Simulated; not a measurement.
# Si2Cu4O8, PBE: a self-consistent calculation at fixed positions

Program: an electronic-structure code (development build), plane waves with its own PAW datasets. The cell is a known structure type with other elements put in, at an estimated volume. It was generated, and needn't be a real material.

## Input

Lengths are in Å, energies in eV and positions fractional. Keys for the starting density, mixing and convergence are left out.

```yaml
crystal:
  lattice:
    - [0.0, 5.6879378, 0.0]
    - [4.94367605, -2.8439689, 0.0]
    - [0.0, 0.0, -4.45571599]
  atoms:
    - { symbol: Si, position: [0.3309, 0.6618, 0.1462] }
    - { symbol: Si, position: [0.6691, 0.3382, 0.8538] }
    - { symbol: Cu, position: [0.0, 0.0, 0.5] }
    - { symbol: Cu, position: [0.5, 0.0, 0.5] }
    - { symbol: Cu, position: [0.5, 0.5, 0.5] }
    - { symbol: Cu, position: [0.0, 0.5, 0.5] }
    - { symbol: O, position: [0.8292, 0.6584, 0.7781] }
    - { symbol: O, position: [0.1708, 0.3416, 0.2219] }
    - { symbol: O, position: [0.3337, 0.6674, 0.7837] }
    - { symbol: O, position: [0.6663, 0.3326, 0.2163] }
    - { symbol: O, position: [0.347, 0.1728, 0.7804] }
    - { symbol: O, position: [0.1742, 0.8272, 0.2196] }
    - { symbol: O, position: [0.653, 0.8272, 0.2196] }
    - { symbol: O, position: [0.8258, 0.1728, 0.7804] }
kpoints:
  mp_grid: { grid: [4, 4, 4], shift: [0.0, 0.5, 0.0] }
magnetization:
  spin_polarized: true
scf:
  occupations: { method: fermi_dirac }
hamiltonian:
  pseudopotentials: { kind: paw }
  xc: pbe
basis:
  ecutwfc: 420
```

## Result

- Free energy: -32303.7272 eV per cell, -2307.4091 eV per atom (its zero depends on the PAW datasets)
- Energy extrapolated to zero smearing: -32303.5928 eV per cell
- Valence electrons: 132
- k-points at the start of the run: 22
- Spin: collinear
- Total spin moment of the cell: about 3.9 μB

Electrons near each atom are the smooth valence density's integral over a sphere (radii in Å: Si 1.40, Cu 1.40, O 0.95). The spheres may overlap, only waves up to 11 Å⁻¹ are summed, and the values aren't ionic charges. The spin moments are the program's own, from other spheres that don't overlap.

| Atom | Electrons | Spin moment, μB |
|---|---|---|
| Si 1 | 7.89 | 0.00 |
| Si 2 | 7.89 | 0.00 |
| Cu 3 | 18.56 | 0.52 |
| Cu 4 | 19.31 | 0.58 |
| Cu 5 | 19.33 | 0.55 |
| Cu 6 | 19.33 | 0.55 |
| O 7 | 5.82 | 0.17 |
| O 8 | 5.82 | 0.17 |
| O 9 | 5.87 | 0.18 |
| O 10 | 5.87 | 0.18 |
| O 11 | 5.82 | 0.18 |
| O 12 | 5.82 | 0.18 |
| O 13 | 5.82 | 0.18 |
| O 14 | 5.82 | 0.18 |

Long-wave Fourier components of the smooth valence density, as its integral over the cell times exp(-iG·r), in electrons:

| h k l | d, Å | Re | Im |
|---|---|---|---|
| 0 1 0 | 4.944 | -3.62 | 0.00 |
| 1 0 0 | 4.930 | -3.76 | 0.00 |
| 1 -1 0 | 4.930 | -3.76 | 0.00 |
| 0 0 1 | 4.456 | -55.3 | 0.00 |
| 0 1 1 | 3.310 | 1.34 | 0.00 |
| 0 1 -1 | 3.310 | -3.20 | 0.00 |
| 1 0 1 | 3.306 | -3.62 | 0.00 |
| 1 0 -1 | 3.306 | 1.45 | 0.00 |
| 1 -1 1 | 3.306 | 1.45 | 0.00 |
| 1 -1 -1 | 3.306 | -3.62 | 0.00 |
| 1 1 0 | 2.852 | 1.87 | 0.00 |
| 1 -2 0 | 2.852 | 1.87 | 0.00 |
| 2 -1 0 | 2.844 | 1.91 | 0.00 |
| 0 2 0 | 2.472 | 36.2 | 0.00 |

This state isn't known to be the ground state.
